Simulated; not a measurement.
# K2H8Al2, PBE: a self-consistent calculation at fixed positions

Program: an electronic-structure code (development build), plane waves with its own PAW datasets. The cell matches entry 1533793 of the Crystallography Open Database, at 1.029 times its volume per atom.

## Input

Lengths are in Å, energies in eV and positions fractional. Keys for the starting density, mixing and convergence are left out.

```yaml
crystal:
  lattice:
    - [0.0, 5.494193, 0.0]
    - [5.494193, 0.0, 0.0]
    - [2.747097, 2.747097, -6.391215]
  atoms:
    - { symbol: K, position: [0.375, 0.125, 0.75] }
    - { symbol: K, position: [0.625, 0.875, 0.25] }
    - { symbol: H, position: [0.8952, 0.7999, 0.9182] }
    - { symbol: H, position: [0.2999, 0.1866, 0.4182] }
    - { symbol: H, position: [0.6866, 0.2819, 0.9182] }
    - { symbol: H, position: [0.7819, 0.3952, 0.4182] }
    - { symbol: H, position: [0.1048, 0.2001, 0.0818] }
    - { symbol: H, position: [0.7001, 0.8134, 0.5818] }
    - { symbol: H, position: [0.3134, 0.7181, 0.0818] }
    - { symbol: H, position: [0.2181, 0.6048, 0.5818] }
    - { symbol: Al, position: [0.875, 0.625, 0.75] }
    - { symbol: Al, position: [0.125, 0.375, 0.25] }
kpoints:
  mp_grid: { grid: [4, 4, 3], shift: [0.5, 0.5, 0.5] }
magnetization:
  spin_polarized: false
scf:
  occupations: { method: fermi_dirac }
  lower_state_search: "off"
hamiltonian:
  pseudopotentials: { kind: paw }
  xc: pbe
basis:
  ecutwfc: 420
```

## Result

- Free energy: -4277.9950 eV per cell, -356.4996 eV per atom (its zero depends on the PAW datasets)
- Energy extrapolated to zero smearing: -4277.9950 eV per cell
- Valence electrons: 32
- k-points at the start of the run: 24
- Spin: not polarised

Electrons near each atom are the smooth valence density's integral over a sphere (radii in Å: K 1.40, H 0.66, Al 1.40). The spheres may overlap, only waves up to 11 Å⁻¹ are summed, and the values aren't ionic charges.

| Atom | Electrons |
|---|---|
| K 1 | 7.84 |
| K 2 | 7.84 |
| H 3 | 0.62 |
| H 4 | 0.62 |
| H 5 | 0.62 |
| H 6 | 0.62 |
| H 7 | 0.62 |
| H 8 | 0.62 |
| H 9 | 0.62 |
| H 10 | 0.62 |
| Al 11 | 1.87 |
| Al 12 | 1.87 |

Long-wave Fourier components of the smooth valence density, as its integral over the cell times exp(-iG·r), in electrons:

| h k l | d, Å | Re | Im |
|---|---|---|---|
| 0 1 0 | 5.048 | 7.07 | 0.00 |
| 0 1 1 | 5.048 | 7.07 | 0.00 |
| 1 0 0 | 5.048 | -7.07 | 0.00 |
| 1 0 1 | 5.048 | 7.07 | 0.00 |
| 0 1 2 | 3.367 | -4.97 | 0.00 |
| 1 0 2 | 3.367 | 4.97 | 0.00 |
| 0 1 -1 | 3.367 | -4.97 | 0.00 |
| 1 0 -1 | 3.367 | -4.97 | 0.00 |
| 1 1 0 | 3.320 | -12.1 | 0.00 |
| 1 1 2 | 3.320 | 12.1 | 0.00 |
| 1 -1 1 | 3.320 | 12.1 | 0.00 |
| 1 -1 -1 | 3.320 | -12.1 | 0.00 |
| 0 0 2 | 3.196 | -8.67 | 0.00 |
| 0 2 1 | 2.747 | 7.78 | 0.00 |

This state isn't known to be the ground state.
